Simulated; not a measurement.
# Se2Au3CsS, a composed functional: a self-consistent calculation at fixed positions

Program: an electronic-structure code (development build), plane waves with its own PAW datasets. The cell is a crystal's, with a point defect. It was generated, and needn't be a real material.

## Input

Lengths are in Å, energies in eV and positions fractional. Keys for the starting density, mixing and convergence are left out.

```yaml
crystal:
  lattice:
    - [6.728928, -0.091765, -0.109121]
    - [-3.443935, 5.792051, -0.079677]
    - [-0.090428, -0.12845, 5.311897]
  atoms:
    - { symbol: Se, position: [0.648914, 0.328621, 0.352012] }
    - { symbol: Se, position: [0.371449, 0.699823, 0.669986] }
    - { symbol: Au, position: [0.499939, 0.997157, 0.014288] }
    - { symbol: Au, position: [0.02916, 0.512337, 0.004812] }
    - { symbol: Au, position: [0.528842, 0.500834, 0.010233] }
    - { symbol: Cs, position: [0.99452, 0.995467, 0.502571] }
    - { symbol: S, position: [0.324308, 0.586157, 0.309981] }
kpoints:
  mp_grid: { grid: [2, 2, 2], shift: [0, 0, 0] }
magnetization:
  spin_polarized: false
scf:
  occupations: { method: methfessel_paxton, width: 0.0368 }
hamiltonian:
  pseudopotentials: { kind: paw }
  xc: { exchange: pbesol, correlation: pbesol, exx: { coeff: 0.115 } }
total_charge: -1
basis:
  ecutwfc: 420
```

## Result

The hybrid ran on the mesh above. Its free energy and density were then corrected to a 3×3×4 mesh, by adding the change that a PBEsol run showed between the two meshes.

- Free energy: -56413.6113 eV per cell, -8059.0873 eV per atom (its zero depends on the PAW datasets)
- Valence electrons: 105
- k-points at the start of the run: 8
- Spin: not polarised

Electrons near each atom are the smooth valence density's integral over a sphere (radii in Å: Se 1.40, Au 1.40, Cs 1.40, S 1.32). The spheres may overlap, only waves up to 11 Å⁻¹ are summed, and the values aren't ionic charges.

| Atom | Electrons |
|---|---|
| Se 1 | 15.02 |
| Se 2 | 15.49 |
| Au 3 | 17.88 |
| Au 4 | 17.84 |
| Au 5 | 17.90 |
| Cs 6 | 6.70 |
| S 7 | 5.85 |

Long-wave Fourier components of the smooth valence density, as its integral over the cell times exp(-iG·r), in electrons:

| h k l | d, Å | Re | Im |
|---|---|---|---|
| 1 -1 0 | 5.876 | -23.6 | 3.58 |
| 0 1 0 | 5.739 | -25.5 | 5.18 |
| 1 0 0 | 5.731 | -30.6 | -2.82 |
| 0 0 1 | 5.305 | 25.5 | -6.16 |
| 1 0 -1 | 4.001 | -22.6 | -2.43 |
| 0 1 -1 | 3.993 | 5.36 | -2.94 |
| 1 -1 -1 | 3.948 | 2.67 | -0.88 |
| 1 -1 1 | 3.928 | -28.1 | -0.38 |
| 0 1 1 | 3.805 | -29.0 | 5.87 |
| 1 0 1 | 3.794 | 3.79 | 0.99 |
| 1 -2 0 | 3.367 | 15.8 | 2.31 |
| 2 -1 0 | 3.362 | 17.4 | 6.07 |
| 1 1 0 | 3.285 | 15.1 | -0.81 |
| 2 -2 0 | 2.938 | 21.3 | -7.76 |

This state isn't known to be the ground state.
